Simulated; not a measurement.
# Ba2Cd2As2N2, Hartree-Fock: a self-consistent calculation at fixed positions

Program: an electronic-structure code (development build), plane waves with its own PAW datasets. The cell is a known structure type with other elements put in, at an estimated volume. It was generated, and needn't be a real material.

## Input

Lengths are in Å, energies in eV and positions fractional. Keys for the starting density, mixing and convergence are left out.

```yaml
crystal:
  lattice:
    - [4.468719, 0.0, 0.0]
    - [0.0, 4.468719, 0.0]
    - [0.0, 0.0, 9.505006]
  atoms:
    - { symbol: Ba, position: [0.25, 0.25, 0.35865] }
    - { symbol: Ba, position: [0.75, 0.75, 0.64135] }
    - { symbol: Cd, position: [0.25, 0.75, 0.0] }
    - { symbol: Cd, position: [0.75, 0.25, 0.0] }
    - { symbol: As, position: [0.25, 0.25, 0.81486] }
    - { symbol: As, position: [0.75, 0.75, 0.18514] }
    - { symbol: "N", position: [0.25, 0.75, 0.5] }
    - { symbol: "N", position: [0.75, 0.25, 0.5] }
kpoints:
  mp_grid: { grid: [3, 3, 1], shift: [0, 0, 0] }
magnetization:
  spin_polarized: false
scf:
  occupations: { method: fermi_dirac }
hamiltonian:
  pseudopotentials: { kind: paw }
  xc: hf
basis:
  ecutwfc: 420
```

## Result

The hybrid ran on the mesh above. Its free energy and density were then corrected to a 4×4×2 mesh, by adding the change that a PBE run showed between the two meshes.

- Free energy: -38537.9531 eV per cell, -4817.2441 eV per atom (its zero depends on the PAW datasets)
- Valence electrons: 100
- k-points at the start of the run: 3
- Spin: not polarised

Electrons near each atom are the smooth valence density's integral over a sphere (radii in Å: Ba 1.40, Cd 1.40, As 1.40, N 1.02). The spheres may overlap, only waves up to 11 Å⁻¹ are summed, and the values aren't ionic charges.

| Atom | Electrons |
|---|---|
| Ba 1 | 7.41 |
| Ba 2 | 7.41 |
| Cd 3 | 18.66 |
| Cd 4 | 18.66 |
| As 5 | 13.94 |
| As 6 | 13.94 |
| N 7 | 4.47 |
| N 8 | 4.47 |

Long-wave Fourier components of the smooth valence density, as its integral over the cell times exp(-iG·r), in electrons:

| h k l | d, Å | Re | Im |
|---|---|---|---|
| 0 0 1 | 9.505 | 28.6 | 0.00 |
| 0 0 2 | 4.753 | 22.3 | 0.00 |
| 0 1 1 | 4.044 | 13.6 | 0.00 |
| 0 1 -1 | 4.044 | -13.6 | 0.00 |
| 1 0 1 | 4.044 | 13.6 | 0.00 |
| 1 0 -1 | 4.044 | -13.6 | 0.00 |
| 0 1 2 | 3.256 | 23.2 | 0.00 |
| 0 1 -2 | 3.256 | -23.2 | 0.00 |
| 1 0 2 | 3.256 | 23.2 | 0.00 |
| 1 0 -2 | 3.256 | -23.2 | 0.00 |
| 0 0 3 | 3.168 | 8.10 | 0.00 |
| 1 1 0 | 3.160 | 6.82 | 0.00 |
| 1 -1 0 | 3.160 | -6.82 | 0.00 |
| 1 1 1 | 2.998 | 16.4 | 0.00 |

This state isn't known to be the ground state.
